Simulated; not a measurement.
# Te4Au2Cl2, revPBE: a self-consistent calculation at fixed positions

Program: an electronic-structure code (development build), plane waves with its own PAW datasets. The cell is strained, with displaced atoms. It was generated, and needn't be a real material.

## Input

Lengths are in Å, energies in eV and positions fractional. Keys for the starting density, mixing and convergence are left out.

```yaml
crystal:
  lattice:
    - [4.099726, 0.078749, -0.056987]
    - [1.93363, -5.878785, -0.03205]
    - [0.124365, -0.005259, -9.005124]
  atoms:
    - { symbol: Te, position: [0.61152, 0.809625, 0.947112] }
    - { symbol: Te, position: [0.420246, 0.17452, 0.461675] }
    - { symbol: Te, position: [0.440054, 0.210761, 0.045795] }
    - { symbol: Te, position: [0.700241, 0.749814, 0.589536] }
    - { symbol: Au, position: [0.054297, 0.790727, 0.754369] }
    - { symbol: Au, position: [0.899439, 0.209774, 0.231623] }
    - { symbol: Cl, position: [0.804539, 0.342969, 0.777129] }
    - { symbol: Cl, position: [0.188986, 0.675854, 0.255637] }
kpoints:
  mp_grid: { grid: [5, 3, 2], shift: [0.5, 0.0, 0.5] }
magnetization:
  spin_polarized: false
scf:
  occupations: { method: fermi_dirac }
  lower_state_search: "off"
hamiltonian:
  pseudopotentials: { kind: paw }
  xc: revpbe
basis:
  ecutwfc: 420
```

## Result

- Free energy: -56426.6887 eV per cell, -7053.3361 eV per atom (its zero depends on the PAW datasets)
- Energy extrapolated to zero smearing: -56426.6462 eV per cell
- Valence electrons: 116
- k-points at the start of the run: 15
- Spin: not polarised

Electrons near each atom are the smooth valence density's integral over a sphere (radii in Å: Te 1.40, Au 1.40, Cl 1.28). The spheres may overlap, only waves up to 11 Å⁻¹ are summed, and the values aren't ionic charges.

| Atom | Electrons |
|---|---|
| Te 1 | 14.24 |
| Te 2 | 13.97 |
| Te 3 | 14.17 |
| Te 4 | 14.43 |
| Au 5 | 18.29 |
| Au 6 | 17.81 |
| Cl 7 | 6.18 |
| Cl 8 | 6.14 |

Long-wave Fourier components of the smooth valence density, as its integral over the cell times exp(-iG·r), in electrons:

| h k l | d, Å | Re | Im |
|---|---|---|---|
| 0 0 1 | 9.002 | 4.69 | 4.92 |
| 0 1 0 | 5.915 | 16.8 | 1.29 |
| 0 1 1 | 4.948 | -35.6 | -3.86 |
| 0 1 -1 | 4.939 | 39.3 | -1.46 |
| 0 0 2 | 4.501 | -4.13 | -4.98 |
| 1 0 0 | 3.918 | -4.53 | 12.1 |
| 1 1 0 | 3.825 | -11.7 | 9.04 |
| 1 0 1 | 3.627 | -9.43 | 3.11 |
| 0 1 2 | 3.585 | 6.70 | -3.76 |
| 0 1 -2 | 3.579 | 7.64 | -7.24 |
| 1 0 -1 | 3.559 | 2.22 | -1.51 |
| 1 1 1 | 3.555 | -1.48 | -8.62 |
| 1 1 -1 | 3.487 | 9.37 | 6.70 |
| 0 0 3 | 3.001 | -1.06 | 3.67 |

This state isn't known to be the ground state.
